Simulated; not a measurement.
# Cu4C4O12, PBE +U: a self-consistent calculation at fixed positions

Program: an electronic-structure code (development build), plane waves with its own PAW datasets. The cell is a known structure type with other elements put in, at an estimated volume. It was generated, and needn't be a real material.

## Input

Lengths are in Å, energies in eV and positions fractional. Keys for the starting density, mixing and convergence are left out.

```yaml
crystal:
  lattice:
    - [4.60973245, 0.0, 0.0]
    - [-2.30486623, 3.99214553, 0.0]
    - [-4.60973245, 2.66142968, 9.99404241]
  atoms:
    - { symbol: Cu, position: [0.0, 0.0, 0.0], spin: 1.0 }
    - { symbol: Cu, position: [0.0, 0.0, 0.5], spin: 1.0 }
    - { symbol: Cu, position: [0.5, 0.5, 0.25], spin: 1.0 }
    - { symbol: Cu, position: [0.5, 0.5, 0.75], spin: 1.0 }
    - { symbol: C, position: [0.25, 0.75, 0.375] }
    - { symbol: C, position: [0.25, 0.75, 0.875] }
    - { symbol: C, position: [0.75, 0.25, 0.125] }
    - { symbol: C, position: [0.75, 0.25, 0.625] }
    - { symbol: O, position: [0.5272, 0.75, 0.375] }
    - { symbol: O, position: [0.5272, 0.75, 0.875] }
    - { symbol: O, position: [0.25, 0.0272, 0.375] }
    - { symbol: O, position: [0.25, 0.0272, 0.875] }
    - { symbol: O, position: [0.9728, 0.4728, 0.375] }
    - { symbol: O, position: [0.9728, 0.4728, 0.875] }
    - { symbol: O, position: [0.4728, 0.25, 0.125] }
    - { symbol: O, position: [0.4728, 0.25, 0.625] }
    - { symbol: O, position: [0.75, 0.9728, 0.125] }
    - { symbol: O, position: [0.75, 0.9728, 0.625] }
    - { symbol: O, position: [0.0272, 0.5272, 0.125] }
    - { symbol: O, position: [0.0272, 0.5272, 0.625] }
kpoints:
  mp_grid: { grid: [5, 5, 2], shift: [0.5, 0.5, 0.5] }
magnetization:
  spin_polarized: true
scf:
  occupations: { method: fermi_dirac }
hamiltonian:
  pseudopotentials: { kind: paw }
  xc: pbe
  hubbard:
    projectors: all-electron-ortho-atomic
    sites: [{ species: Cu, l: d, u: 4.43, j: 0.95 }]
basis:
  ecutwfc: 420
```

## Result

- Free energy: -34300.5651 eV per cell, -1715.0283 eV per atom (its zero depends on the PAW datasets)
- Energy extrapolated to zero smearing: -34300.5109 eV per cell
- Valence electrons: 164
- k-points at the start of the run: 25 (the crystal's symmetry wasn't imposed)
- Spin: collinear
- Total spin moment of the cell: about 4.0 μB

Electrons near each atom are the smooth valence density's integral over a sphere (radii in Å: Cu 1.40, C 1.06, O 0.95). The spheres may overlap, only waves up to 11 Å⁻¹ are summed, and the values aren't ionic charges. The spin moments are the program's own, from other spheres that don't overlap.

| Atom | Electrons | Spin moment, μB |
|---|---|---|
| Cu 1 | 18.51 | 0.63 |
| Cu 2 | 18.51 | 0.63 |
| Cu 3 | 18.51 | 0.63 |
| Cu 4 | 18.51 | 0.63 |
| C 5 | 6.05 | 0.00 |
| C 6 | 6.05 | 0.00 |
| C 7 | 6.05 | 0.00 |
| C 8 | 6.05 | 0.00 |
| O 9 | 5.99 | 0.07 |
| O 10 | 5.99 | 0.07 |
| O 11 | 5.98 | 0.08 |
| O 12 | 5.98 | 0.08 |
| O 13 | 5.98 | 0.08 |
| O 14 | 5.98 | 0.08 |
| O 15 | 5.99 | 0.07 |
| O 16 | 5.99 | 0.07 |
| O 17 | 5.98 | 0.08 |
| O 18 | 5.98 | 0.08 |
| O 19 | 5.98 | 0.08 |
| O 20 | 5.98 | 0.08 |

Long-wave Fourier components of the smooth valence density, as the integral over the cell of the density times exp(-iG·r), in electrons:

| h k l | d, Å | Re | Im |
|---|---|---|---|
| 1 -1 -2 | 3.858 | 0.02 | 0.00 |
| 1 0 0 | 3.858 | -0.02 | 0.00 |
| 1 -1 0 | 3.523 | 39.4 | 0.00 |
| 1 0 -2 | 3.523 | 39.4 | 0.00 |
| 0 1 2 | 3.523 | 39.3 | 0.00 |
| 0 1 -2 | 2.732 | 73.5 | 0.00 |
| 1 -1 -4 | 2.732 | 73.3 | 0.00 |
| 1 0 2 | 2.732 | 73.3 | 0.00 |
| 0 0 4 | 2.498 | -0.25 | 0.00 |
| 1 -1 2 | 2.397 | 0.07 | 0.00 |
| 1 0 -4 | 2.397 | -0.07 | 0.00 |
| 1 -2 -2 | 2.305 | 37.6 | 0.00 |
| 1 1 0 | 2.305 | 37.6 | 0.00 |
| 2 -1 -2 | 2.305 | 37.4 | 0.00 |

This state isn't known to be the ground state.
